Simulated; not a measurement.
# Zn8Be4N4, PBE: a self-consistent calculation at fixed positions

Program: an electronic-structure code (development build), plane waves with its own PAW datasets. The cell is a known structure type with other elements put in, at an estimated volume. It was generated, and needn't be a real material.

## Input

Lengths are in Å, energies in eV and positions fractional. Keys for the starting density, mixing and convergence are left out.

```yaml
crystal:
  lattice:
    - [5.556074, 0.0, 0.0]
    - [0.0, 6.694087, 0.0]
    - [0.0, 0.0, 5.377722]
  atoms:
    - { symbol: Zn, position: [0.37743, 0.32463, 0.67579] }
    - { symbol: Zn, position: [0.62257, 0.67537, 0.17579] }
    - { symbol: Zn, position: [0.12257, 0.82463, 0.17579] }
    - { symbol: Zn, position: [0.87743, 0.17537, 0.67579] }
    - { symbol: Zn, position: [0.02889, 0.44746, 0.32418] }
    - { symbol: Zn, position: [0.97111, 0.55254, 0.82418] }
    - { symbol: Zn, position: [0.47111, 0.94746, 0.82418] }
    - { symbol: Zn, position: [0.52889, 0.05254, 0.32418] }
    - { symbol: Be, position: [0.5814, 0.6222, 0.6244] }
    - { symbol: Be, position: [0.4186, 0.3778, 0.1244] }
    - { symbol: Be, position: [0.9186, 0.1222, 0.1244] }
    - { symbol: Be, position: [0.0814, 0.8778, 0.6244] }
    - { symbol: "N", position: [0.0762, 0.3734, 0.6245] }
    - { symbol: "N", position: [0.9238, 0.6266, 0.1245] }
    - { symbol: "N", position: [0.4238, 0.8734, 0.1245] }
    - { symbol: "N", position: [0.5762, 0.1266, 0.6245] }
kpoints:
  mp_grid: { grid: [3, 3, 4], shift: [0.0, 0.0, 0.5] }
magnetization:
  spin_polarized: false
scf:
  occupations: { method: gaussian, width: 0.0123 }
  lower_state_search: "off"
hamiltonian:
  pseudopotentials: { kind: paw }
  xc: pbe
total_charge: 2
basis:
  ecutwfc: 420
```

## Result

- Free energy: -28459.1718 eV per cell, -1778.6982 eV per atom (its zero depends on the PAW datasets)
- Energy extrapolated to zero smearing: -28459.1717 eV per cell
- Valence electrons: 122
- k-points at the start of the run: 8
- Spin: not polarised

Electrons near each atom are the smooth valence density's integral over a sphere (radii in Å: Zn 1.40, Be 1.31, N 1.02). The spheres may overlap, only waves up to 11 Å⁻¹ are summed, and the values aren't ionic charges.

| Atom | Electrons |
|---|---|
| Zn 1 | 12.52 |
| Zn 2 | 12.52 |
| Zn 3 | 12.52 |
| Zn 4 | 12.52 |
| Zn 5 | 12.61 |
| Zn 6 | 12.61 |
| Zn 7 | 12.61 |
| Zn 8 | 12.61 |
| Be 9 | 1.45 |
| Be 10 | 1.45 |
| Be 11 | 1.45 |
| Be 12 | 1.45 |
| N 13 | 5.44 |
| N 14 | 5.44 |
| N 15 | 5.44 |
| N 16 | 5.44 |

Long-wave Fourier components of the smooth valence density, as its integral over the cell times exp(-iG·r), in electrons:

| h k l | d, Å | Re | Im |
|---|---|---|---|
| 1 1 0 | 4.275 | -31.5 | 0.00 |
| 1 -1 0 | 4.275 | -31.5 | 0.00 |
| 0 1 1 | 4.192 | 26.2 | 27.8 |
| 0 1 -1 | 4.192 | -26.2 | 27.8 |
| 0 2 0 | 3.347 | 6.91 | 0.00 |
| 1 1 1 | 3.347 | -7.37 | -10.5 |
| 1 1 -1 | 3.347 | 7.37 | -10.5 |
| 1 -1 1 | 3.347 | -7.37 | -10.5 |
| 1 -1 -1 | 3.347 | 7.37 | -10.5 |
| 1 2 0 | 2.867 | 28.9 | 0.00 |
| 1 -2 0 | 2.867 | -28.9 | 0.00 |
| 2 0 0 | 2.778 | 39.4 | 0.00 |
| 0 0 2 | 2.689 | -37.6 | -13.8 |
| 2 1 0 | 2.566 | 17.1 | 0.00 |

This state isn't known to be the ground state.
